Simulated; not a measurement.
# Cr2F8Sr2, a composed functional +U: a self-consistent calculation at fixed positions

Program: an electronic-structure code (development build), plane waves with its own PAW datasets. The cell matches entry 1534091 of the Crystallography Open Database, at 1.046 times its volume per atom.

## Input

Lengths are in Å, energies in eV and positions fractional. Keys for the starting density, mixing and convergence are left out.

```yaml
crystal:
  lattice:
    - [-2.879292, 2.879292, 5.54237063]
    - [2.879292, -2.879292, 5.54237063]
    - [2.879292, 2.879292, -5.54237063]
  atoms:
    - { symbol: Cr, position: [0.5, 0.0, 0.5], spin: 3.0 }
    - { symbol: Cr, position: [0.0, 0.5, 0.5], spin: 3.0 }
    - { symbol: F, position: [0.8043, 0.3043, 0.8606] }
    - { symbol: F, position: [0.3043, 0.4437, 0.5] }
    - { symbol: F, position: [0.4437, 0.9437, 0.1394] }
    - { symbol: F, position: [0.9437, 0.8043, 0.5] }
    - { symbol: F, position: [0.6957, 0.5563, 0.5] }
    - { symbol: F, position: [0.1957, 0.6957, 0.1394] }
    - { symbol: F, position: [0.0563, 0.1957, 0.5] }
    - { symbol: F, position: [0.5563, 0.0563, 0.8606] }
    - { symbol: Sr, position: [0.25, 0.25, 0.0] }
    - { symbol: Sr, position: [0.75, 0.75, 0.0] }
kpoints:
  mp_grid: { grid: [4, 4, 5], shift: [0.5, 0.5, 0.5] }
magnetization:
  spin_polarized: true
scf:
  occupations: { method: fermi_dirac }
  lower_state_search: "off"
hamiltonian:
  pseudopotentials: { kind: paw }
  xc:
    exchange: { pbe: { weight: 1.0, kappa: 0.676, mu: 0.1093 } }
    correlation: { pbe: 1.0 }
  hubbard:
    projectors: all-electron-ortho-atomic
    sites: [{ species: Cr, l: d, u_eff: 3.62 }]
basis:
  ecutwfc: 420
```

## Result

- Free energy: -20018.4730 eV per cell, -1668.2061 eV per atom (its zero depends on the PAW datasets)
- Energy extrapolated to zero smearing: -20018.4730 eV per cell
- Valence electrons: 104
- k-points at the start of the run: 26
- Spin: collinear
- Total spin moment of the cell: about 8.0 μB

Electrons near each atom are the smooth valence density's integral over a sphere (radii in Å: Cr 1.40, F 0.96, Sr 1.40). The spheres may overlap, only waves up to 11 Å⁻¹ are summed, and the values aren't ionic charges. The spin moments are the program's own, from other spheres that don't overlap.

| Atom | Electrons | Spin moment, μB |
|---|---|---|
| Cr 1 | 13.23 | 3.10 |
| Cr 2 | 13.23 | 3.10 |
| F 3 | 6.70 | 0.00 |
| F 4 | 6.70 | 0.00 |
| F 5 | 6.70 | 0.00 |
| F 6 | 6.70 | 0.00 |
| F 7 | 6.70 | 0.00 |
| F 8 | 6.70 | 0.00 |
| F 9 | 6.70 | 0.00 |
| F 10 | 6.70 | 0.00 |
| Sr 11 | 8.02 | 0.00 |
| Sr 12 | 8.02 | 0.00 |

Long-wave Fourier components of the smooth valence density, as its integral over the cell times exp(-iG·r), in electrons:

| h k l | d, Å | Re | Im |
|---|---|---|---|
| 1 1 -1 | 5.542 | 9.64 | 0.00 |
| 0 0 1 | 4.072 | -18.2 | 0.00 |
| 1 -1 0 | 4.072 | -18.2 | 0.00 |
| 0 2 -1 | 3.281 | -30.0 | 0.00 |
| 1 1 0 | 3.281 | -30.0 | 0.00 |
| 1 1 -2 | 3.281 | -30.0 | 0.00 |
| 2 0 -1 | 3.281 | -30.0 | 0.00 |
| 1 -1 1 | 2.879 | -0.59 | 0.00 |
| 1 -1 -1 | 2.879 | -0.59 | 0.00 |
| 2 2 -2 | 2.771 | -15.9 | 0.00 |
| 0 2 0 | 2.555 | 8.81 | 0.00 |
| 0 2 -2 | 2.555 | 8.81 | 0.00 |
| 2 0 0 | 2.555 | 8.81 | 0.00 |
| 2 0 -2 | 2.555 | 8.81 | 0.00 |

This state isn't known to be the ground state.
